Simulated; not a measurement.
# Co2Tl4, HSE06: a self-consistent calculation at fixed positions

Program: an electronic-structure code (development build), plane waves with its own PAW datasets. The cell is a known structure type with other elements put in, at an estimated volume. It was generated, and needn't be a real material.

## Input

Lengths are in Å, energies in eV and positions fractional. Keys for the starting density, mixing and convergence are left out.

```yaml
crystal:
  lattice:
    - [0.0, 5.174211, 5.174211]
    - [5.174211, 0.0, 5.174211]
    - [5.174211, 5.174211, 0.0]
  atoms:
    - { symbol: Co, position: [0.0, 0.0, 0.0] }
    - { symbol: Co, position: [0.25, 0.25, 0.25] }
    - { symbol: Tl, position: [0.625, 0.625, 0.625] }
    - { symbol: Tl, position: [0.125, 0.625, 0.625] }
    - { symbol: Tl, position: [0.625, 0.625, 0.125] }
    - { symbol: Tl, position: [0.625, 0.125, 0.625] }
kpoints:
  mp_grid: { grid: [2, 2, 2], shift: [0, 0, 0] }
magnetization:
  spin_polarized: false
scf:
  occupations: { method: fermi_dirac, width: 0.0113 }
hamiltonian:
  pseudopotentials: { kind: paw }
  xc: hse06
basis:
  ecutwfc: 420
```

## Result

The hybrid ran on the mesh above. Its free energy and density were then corrected to a 3×3×3 mesh, by adding the change that a PBE run showed between the two meshes.

- Free energy: -56025.3490 eV per cell, -9337.5582 eV per atom (its zero depends on the PAW datasets)
- Valence electrons: 86
- k-points at the start of the run: 3
- Spin: not polarised

Electrons near each atom are the smooth valence density's integral over a sphere (radii in Å: Co 1.39, Tl 1.40). The spheres may overlap, only waves up to 11 Å⁻¹ are summed, and the values aren't ionic charges.

| Atom | Electrons |
|---|---|
| Co 1 | 15.74 |
| Co 2 | 15.74 |
| Tl 3 | 11.13 |
| Tl 4 | 11.13 |
| Tl 5 | 11.13 |
| Tl 6 | 11.13 |

Long-wave Fourier components of the smooth valence density, as its integral over the cell times exp(-iG·r), in electrons:

| h k l | d, Å | Re | Im |
|---|---|---|---|
| 0 0 1 | 5.975 | 0.30 | -0.30 |
| 0 1 0 | 5.975 | 0.30 | -0.30 |
| 1 0 0 | 5.975 | 0.30 | -0.30 |
| 1 1 1 | 5.975 | 0.30 | 0.30 |
| 0 1 -1 | 3.659 | 27.4 | 0.00 |
| 1 0 -1 | 3.659 | 27.4 | 0.00 |
| 1 1 2 | 3.659 | 27.4 | 0.00 |
| 1 2 1 | 3.659 | 27.4 | 0.00 |
| 1 -1 0 | 3.659 | 27.4 | 0.00 |
| 2 1 1 | 3.659 | 27.4 | 0.00 |
| 0 1 2 | 3.120 | 22.9 | 22.9 |
| 0 2 1 | 3.120 | 22.9 | 22.9 |
| 1 0 2 | 3.120 | 22.9 | 22.9 |
| 1 1 -1 | 3.120 | 22.9 | -22.9 |

This state isn't known to be the ground state.
